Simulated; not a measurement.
# La2Au2Sn2, a composed functional: a self-consistent calculation at fixed positions

Program: an electronic-structure code (development build), plane waves with its own PAW datasets. The cell is a known structure type with other elements put in, then strained and with its atoms displaced. It was generated, and needn't be a real material.

## Input

Lengths are in Å, energies in eV and positions fractional. Keys for the starting density, mixing and convergence are left out.

```yaml
crystal:
  lattice:
    - [4.577816, 0.032691, 0.038391]
    - [-2.260596, 4.02666, -0.008278]
    - [0.070213, 0.023056, 8.506635]
  atoms:
    - { symbol: La, position: [0.014434, 0.03272, 0.023117] }
    - { symbol: La, position: [0.009816, 0.986886, 0.496761] }
    - { symbol: Au, position: [0.345937, 0.678329, 0.252081] }
    - { symbol: Au, position: [0.63991, 0.317594, 0.726361] }
    - { symbol: Sn, position: [0.326906, 0.656113, 0.767927] }
    - { symbol: Sn, position: [0.668074, 0.337613, 0.256471] }
kpoints:
  mp_grid: { grid: [5, 5, 2], shift: [0.0, 0.5, 0.0] }
magnetization:
  spin_polarized: false
scf:
  occupations: { method: fermi_dirac }
  lower_state_search: "off"
hamiltonian:
  pseudopotentials: { kind: paw }
  xc: { exchange: r2scan, correlation: pbe }
basis:
  ecutwfc: 500
```

## Result

- Free energy: -50933.1406 eV per cell, -8488.8568 eV per atom (its zero depends on the PAW datasets)
- Energy extrapolated to zero smearing: -50933.1078 eV per cell
- Valence electrons: 88
- k-points at the start of the run: 26
- Spin: not polarised

Electrons near each atom are the smooth valence density's integral over a sphere (radii in Å: La 1.40, Au 1.40, Sn 1.40). The spheres may overlap, only waves up to 11 Å⁻¹ are summed, and the values aren't ionic charges.

| Atom | Electrons |
|---|---|
| La 1 | 8.13 |
| La 2 | 8.13 |
| Au 3 | 18.03 |
| Au 4 | 17.98 |
| Sn 5 | 12.43 |
| Sn 6 | 12.54 |

Long-wave Fourier components of the smooth valence density, as the integral over the cell of the density times exp(-iG·r), in electrons:

| h k l | d, Å | Re | Im |
|---|---|---|---|
| 0 0 1 | 8.506 | -2.04 | -1.79 |
| 0 0 2 | 4.253 | -37.2 | -2.34 |
| 0 1 0 | 4.043 | -11.5 | -1.13 |
| 1 0 0 | 4.007 | -15.3 | -1.82 |
| 1 -1 0 | 3.959 | -11.5 | -0.59 |
| 0 1 1 | 3.659 | 8.72 | 0.67 |
| 1 0 1 | 3.649 | -3.92 | -4.33 |
| 0 1 -1 | 3.644 | -8.02 | 2.18 |
| 1 -1 1 | 3.606 | 7.86 | 4.36 |
| 1 0 -1 | 3.602 | 5.90 | -1.43 |
| 1 -1 -1 | 3.573 | -6.65 | 4.18 |
| 1 0 2 | 2.942 | 32.3 | 0.29 |
| 0 1 2 | 2.938 | 20.8 | -1.46 |
| 0 1 -2 | 2.922 | 29.7 | 0.59 |

This state isn't known to be the ground state.
